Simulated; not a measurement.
# Y2Cs2S3, revPBE: a self-consistent calculation at fixed positions

Program: an electronic-structure code (development build), plane waves with its own PAW datasets. The cell is a crystal's, with a point defect. It was generated, and needn't be a real material.

## Input

Lengths are in Å, energies in eV and positions fractional. Keys for the starting density, mixing and convergence are left out.

```yaml
crystal:
  lattice:
    - [6.103267, 3.618239, 0.025029]
    - [-2.059004, 3.660814, -0.023614]
    - [0.056406, -2.457432, 7.31824]
  atoms:
    - { symbol: "Y", position: [0.257743, 0.741136, 0.505765] }
    - { symbol: "Y", position: [0.757774, 0.238153, 0.511408] }
    - { symbol: Cs, position: [0.013018, 0.985761, 0.007401] }
    - { symbol: Cs, position: [0.516079, 0.520996, 0.00771] }
    - { symbol: S, position: [0.602873, 0.83768, 0.696569] }
    - { symbol: S, position: [0.372369, 0.150443, 0.290194] }
    - { symbol: S, position: [0.871821, 0.633034, 0.293005] }
kpoints:
  mp_grid: { grid: [3, 5, 3], shift: [0.0, 0.5, 0.0] }
magnetization:
  spin_polarized: false
scf:
  occupations: { method: fermi_dirac }
  lower_state_search: "off"
hamiltonian:
  pseudopotentials: { kind: paw }
  xc: revpbe
basis:
  ecutwfc: 420
```

## Result

- Free energy: -21784.9559 eV per cell, -3112.1366 eV per atom (its zero depends on the PAW datasets)
- Energy extrapolated to zero smearing: -21784.9008 eV per cell
- Valence electrons: 58
- k-points at the start of the run: 23
- Spin: not polarised

Electrons near each atom are the smooth valence density's integral over a sphere (radii in Å: Y 1.40, Cs 1.40, S 1.32). The spheres may overlap, only waves up to 11 Å⁻¹ are summed, and the values aren't ionic charges.

| Atom | Electrons |
|---|---|
| Y 1 | 8.74 |
| Y 2 | 8.71 |
| Cs 3 | 6.75 |
| Cs 4 | 6.77 |
| S 5 | 5.43 |
| S 6 | 5.38 |
| S 7 | 5.38 |

Long-wave Fourier components of the smooth valence density, as its integral over the cell times exp(-iG·r), in electrons:

| h k l | d, Å | Re | Im |
|---|---|---|---|
| 0 0 1 | 7.310 | -8.75 | -4.95 |
| 1 0 0 | 7.010 | -4.15 | 3.27 |
| 1 0 -1 | 5.496 | 4.12 | 2.68 |
| 1 0 1 | 4.713 | -1.69 | -3.98 |
| 0 1 -1 | 4.048 | 2.48 | -2.28 |
| 0 1 0 | 4.023 | 1.83 | 4.05 |
| 0 0 2 | 3.655 | 11.8 | -0.88 |
| 1 1 -1 | 3.604 | -3.10 | -4.68 |
| 1 -1 0 | 3.523 | -2.92 | -2.42 |
| 2 0 0 | 3.505 | -3.47 | 3.13 |
| 1 0 -2 | 3.465 | 0.51 | -3.11 |
| 1 1 0 | 3.457 | 9.72 | -1.32 |
| 1 -1 1 | 3.415 | 9.34 | -2.78 |
| 2 0 -1 | 3.367 | 9.46 | -3.25 |

This state isn't known to be the ground state.
